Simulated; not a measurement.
# AlLi, revPBE: a self-consistent calculation at fixed positions

Program: an electronic-structure code (development build), plane waves with its own PAW datasets. The system is an isolated atom, molecule or cluster in a periodic box.

## Input

Lengths are in Å, energies in eV and positions fractional. Keys for the starting density, mixing and convergence are left out.

```yaml
crystal:
  lattice:
    - [10.865673, 0.0, 0.0]
    - [0.0, 9.652559, 0.0]
    - [0.0, 0.0, 13.989563]
  atoms:
    - { symbol: Al, position: [0.031162, 0.570569, 0.121168] }
    - { symbol: Li, position: [0.93543, 0.706001, 0.978117] }
kpoints:
  mp_grid: { grid: [1, 1, 1], shift: [0.0, 0.0, 0.0] }
magnetization:
  spin_polarized: false
scf:
  occupations: { method: fermi_dirac, width: 0.0572 }
  lower_state_search: "off"
hamiltonian:
  pseudopotentials: { kind: paw }
  xc: revpbe
basis:
  ecutwfc: 420
```

## Result

- Free energy: -740.9505 eV per cell, -370.4752 eV per atom (its zero depends on the PAW datasets)
- Energy extrapolated to zero smearing: -740.9400 eV per cell
- Valence electrons: 6
- k-points at the start of the run: 1
- Spin: not polarised

Electrons near each atom are the smooth valence density's integral over a sphere (radii in Å: Al 1.40, Li 1.40). The spheres may overlap, only waves up to 11 Å⁻¹ are summed, and the values aren't ionic charges.

| Atom | Electrons |
|---|---|
| Al 1 | 1.61 |
| Li 2 | 2.42 |

Long-wave Fourier components of the smooth valence density, as its integral over the cell times exp(-iG·r), in electrons:

| h k l | d, Å | Re | Im |
|---|---|---|---|
| 0 0 1 | 13.990 | 4.76 | -1.63 |
| 1 0 0 | 10.866 | 5.15 | 0.48 |
| 0 1 0 | 9.653 | -3.15 | 3.63 |
| 1 0 1 | 8.581 | 3.61 | -0.69 |
| 1 0 -1 | 8.581 | 4.65 | 2.08 |
| 0 1 1 | 7.945 | -1.92 | 4.65 |
| 0 1 -1 | 7.945 | -2.58 | 1.79 |
| 1 1 0 | 7.216 | -3.49 | 3.33 |
| 1 -1 0 | 7.216 | -1.93 | -3.01 |
| 0 0 2 | 6.995 | 2.49 | -1.50 |
| 1 1 1 | 6.413 | -2.10 | 3.82 |
| 1 1 -1 | 6.413 | -3.42 | 1.76 |
| 1 -1 1 | 6.413 | -1.06 | -1.47 |
| 1 -1 -1 | 6.413 | -1.23 | -4.26 |

This state isn't known to be the ground state.
